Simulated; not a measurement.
# SrSi6, HSE06: a self-consistent calculation at fixed positions

Program: an electronic-structure code (development build), plane waves with its own PAW datasets. The cell is a known structure type with other elements put in, then strained and with its atoms displaced. It was generated, and needn't be a real material.

## Input

Lengths are in Å, energies in eV and positions fractional. Keys for the starting density, mixing and convergence are left out.

```yaml
crystal:
  lattice:
    - [5.032337, -0.00536, 0.027887]
    - [-0.00536, 5.099759, -0.034355]
    - [0.027887, -0.034355, 5.07237]
  atoms:
    - { symbol: Sr, position: [0.992024, 0.004076, 0.000612] }
    - { symbol: Si, position: [0.49499, 0.504567, 0.206074] }
    - { symbol: Si, position: [0.501974, 0.505552, 0.796845] }
    - { symbol: Si, position: [0.211178, 0.49985, 0.49673] }
    - { symbol: Si, position: [0.799341, 0.504649, 0.503141] }
    - { symbol: Si, position: [0.500782, 0.207485, 0.497726] }
    - { symbol: Si, position: [0.494641, 0.79217, 0.506157] }
kpoints:
  mp_grid: { grid: [2, 2, 2], shift: [0, 0, 0] }
magnetization:
  spin_polarized: false
scf:
  occupations: { method: fermi_dirac }
hamiltonian:
  pseudopotentials: { kind: paw }
  xc: hse06
basis:
  ecutwfc: 420
```

## Result

The hybrid ran on the mesh above. Its free energy and density were then corrected to a 4×4×4 mesh, by adding the change that a PBE run showed between the two meshes.

- Free energy: -7353.2440 eV per cell, -1050.4634 eV per atom (its zero depends on the PAW datasets)
- Valence electrons: 34
- k-points at the start of the run: 8
- Spin: not polarised

Electrons near each atom are the smooth valence density's integral over a sphere (radii in Å: Sr 1.40, Si 1.40). The spheres may overlap, only waves up to 11 Å⁻¹ are summed, and the values aren't ionic charges.

| Atom | Electrons |
|---|---|
| Sr 1 | 7.93 |
| Si 2 | 4.72 |
| Si 3 | 4.70 |
| Si 4 | 4.83 |
| Si 5 | 4.64 |
| Si 6 | 4.63 |
| Si 7 | 4.73 |

Long-wave Fourier components of the smooth valence density, as its integral over the cell times exp(-iG·r), in electrons:

| h k l | d, Å | Re | Im |
|---|---|---|---|
| 0 1 0 | 5.099 | -1.98 | 0.07 |
| 0 0 1 | 5.072 | -1.92 | 0.02 |
| 1 0 0 | 5.032 | -1.89 | 0.17 |
| 0 1 -1 | 3.620 | 7.23 | -0.17 |
| 1 0 1 | 3.592 | 6.88 | 0.31 |
| 1 -1 0 | 3.585 | 7.04 | 0.58 |
| 1 1 0 | 3.578 | 7.08 | 0.10 |
| 0 1 1 | 3.572 | 6.94 | -0.16 |
| 1 0 -1 | 3.553 | 7.08 | 0.41 |
| 1 -1 1 | 2.952 | 6.07 | 0.32 |
| 1 1 -1 | 2.926 | 5.72 | 0.10 |
| 1 1 1 | 2.921 | 6.03 | 0.04 |
| 1 -1 -1 | 2.904 | 5.76 | 0.36 |
| 0 2 0 | 2.550 | 5.35 | -0.33 |

This state isn't known to be the ground state.
